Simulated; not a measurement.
# AgCoO2, BLYP: a self-consistent calculation at fixed positions

Program: an electronic-structure code (development build), plane waves with its own PAW datasets. The cell is a known structure type with other elements put in, then strained and with its atoms displaced. It was generated, and needn't be a real material.

## Input

Lengths are in Å, energies in eV and positions fractional. Keys for the starting density, mixing and convergence are left out.

```yaml
crystal:
  lattice:
    - [0.709591, -2.899888, 0.018312]
    - [0.730983, -1.340362, -2.518205]
    - [5.617897, 2.933408, -0.0503]
  atoms:
    - { symbol: Ag, position: [0.018023, 0.043382, 0.00469] }
    - { symbol: Co, position: [0.029407, 0.5189, 0.495683] }
    - { symbol: O, position: [0.150474, 0.000415, 0.312164] }
    - { symbol: O, position: [0.720473, 0.177028, 0.654555] }
kpoints:
  mp_grid: { grid: [7, 7, 3], shift: [0.5, 0.0, 0.0] }
magnetization:
  spin_polarized: false
scf:
  occupations: { method: fermi_dirac }
  lower_state_search: "off"
hamiltonian:
  pseudopotentials: { kind: paw }
  xc: blyp
basis:
  ecutwfc: 420
```

## Result

- Free energy: -13876.2794 eV per cell, -3469.0699 eV per atom (its zero depends on the PAW datasets)
- Energy extrapolated to zero smearing: -13876.2693 eV per cell
- Valence electrons: 48
- k-points at the start of the run: 74
- Spin: not polarised

Electrons near each atom are the smooth valence density's integral over a sphere (radii in Å: Ag 1.40, Co 1.39, O 0.95). The spheres may overlap, only waves up to 11 Å⁻¹ are summed, and the values aren't ionic charges.

| Atom | Electrons |
|---|---|
| Ag 1 | 18.33 |
| Co 2 | 17.33 |
| O 3 | 5.72 |
| O 4 | 5.68 |

Long-wave Fourier components of the smooth valence density, as the integral over the cell of the density times exp(-iG·r), in electrons:

| h k l | d, Å | Re | Im |
|---|---|---|---|
| 0 0 1 | 6.075 | -3.86 | -1.48 |
| 0 0 2 | 3.038 | 20.5 | -1.08 |
| 1 0 -1 | 2.571 | 5.53 | 3.27 |
| 1 1 0 | 2.542 | 4.69 | -1.54 |
| 0 1 0 | 2.525 | 4.84 | -5.11 |
| 1 0 0 | 2.486 | 23.2 | -2.60 |
| 0 1 1 | 2.475 | 21.8 | -4.42 |
| 1 1 -1 | 2.462 | 22.7 | -7.90 |
| 1 0 -2 | 2.265 | 13.6 | -4.34 |
| 1 1 1 | 2.244 | 12.3 | -6.47 |
| 0 1 -1 | 2.210 | 14.8 | -0.13 |
| 0 1 2 | 2.115 | -6.95 | -0.29 |
| 1 0 1 | 2.101 | -6.39 | -2.69 |
| 1 1 -2 | 2.088 | -6.70 | 2.81 |

This state isn't known to be the ground state. Spin polarisation was switched off, and a magnetic state may lie much lower.
